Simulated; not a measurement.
# Ru2LiO6Ag3, r2SCAN: a self-consistent calculation at fixed positions

Program: an electronic-structure code (development build), plane waves with its own PAW datasets. The cell is strained, with displaced atoms. It was generated, and needn't be a real material.

## Input

Lengths are in Å, energies in eV and positions fractional. Keys for the starting density, mixing and convergence are left out.

```yaml
crystal:
  lattice:
    - [2.642048, 4.367337, -0.050339]
    - [2.771552, -4.442238, 0.013682]
    - [1.875448, 0.019177, -6.046569]
  atoms:
    - { symbol: Ru, position: [0.336971, 0.692133, 0.035654] }
    - { symbol: Ru, position: [0.670441, 0.358439, 0.030941] }
    - { symbol: Li, position: [0.989385, 0.968657, 0.02169] }
    - { symbol: O, position: [0.377546, 0.427196, 0.841718] }
    - { symbol: O, position: [0.562512, 0.574854, 0.199445] }
    - { symbol: O, position: [0.761112, 0.107381, 0.833283] }
    - { symbol: O, position: [0.900076, 0.229909, 0.176493] }
    - { symbol: O, position: [0.252906, 0.909147, 0.201451] }
    - { symbol: O, position: [0.123496, 0.77232, 0.800362] }
    - { symbol: Ag, position: [0.807456, 0.162964, 0.494975] }
    - { symbol: Ag, position: [0.194527, 0.840387, 0.494069] }
    - { symbol: Ag, position: [0.558943, 0.557995, 0.474486] }
kpoints:
  mp_grid: { grid: [4, 4, 3], shift: [0.0, 0.0, 0.5] }
magnetization:
  spin_polarized: false
scf:
  occupations: { method: cold, width: 0.0124 }
  lower_state_search: "off"
hamiltonian:
  pseudopotentials: { kind: paw }
  xc: r2scan
basis:
  ecutwfc: 500
```

## Result

- Free energy: -38199.1821 eV per cell, -3183.2652 eV per atom (its zero depends on the PAW datasets)
- Energy extrapolated to zero smearing: -38199.1820 eV per cell
- Valence electrons: 128
- k-points at the start of the run: 26
- Spin: not polarised

Electrons near each atom are the smooth valence density's integral over a sphere (radii in Å: Ru 1.40, Li 1.40, O 0.95, Ag 1.40). The spheres may overlap, only waves up to 11 Å⁻¹ are summed, and the values aren't ionic charges.

| Atom | Electrons |
|---|---|
| Ru 1 | 15.72 |
| Ru 2 | 15.50 |
| Li 3 | 3.59 |
| O 4 | 5.60 |
| O 5 | 6.03 |
| O 6 | 5.62 |
| O 7 | 5.76 |
| O 8 | 5.93 |
| O 9 | 5.70 |
| Ag 10 | 18.33 |
| Ag 11 | 18.89 |
| Ag 12 | 18.70 |

Long-wave Fourier components of the smooth valence density, as the integral over the cell of the density times exp(-iG·r), in electrons:

| h k l | d, Å | Re | Im |
|---|---|---|---|
| 0 0 1 | 6.033 | -7.51 | -10.5 |
| 0 1 0 | 4.513 | -7.45 | 7.27 |
| 1 -1 0 | 4.403 | -14.7 | 0.29 |
| 1 0 0 | 4.390 | -13.9 | 3.74 |
| 0 1 1 | 4.165 | -9.68 | -1.24 |
| 1 0 1 | 4.106 | -4.02 | 0.61 |
| 1 -1 1 | 3.582 | -6.09 | 0.00 |
| 1 -1 -1 | 3.532 | -4.38 | 1.57 |
| 0 1 -1 | 3.236 | -11.3 | -7.68 |
| 1 0 -1 | 3.172 | -7.10 | -9.19 |
| 0 0 2 | 3.017 | 39.0 | -0.55 |
| 0 1 2 | 2.873 | -5.05 | 3.17 |
| 1 0 2 | 2.866 | -9.39 | 5.98 |
| 1 1 1 | 2.683 | -26.0 | 0.06 |

This state isn't known to be the ground state.
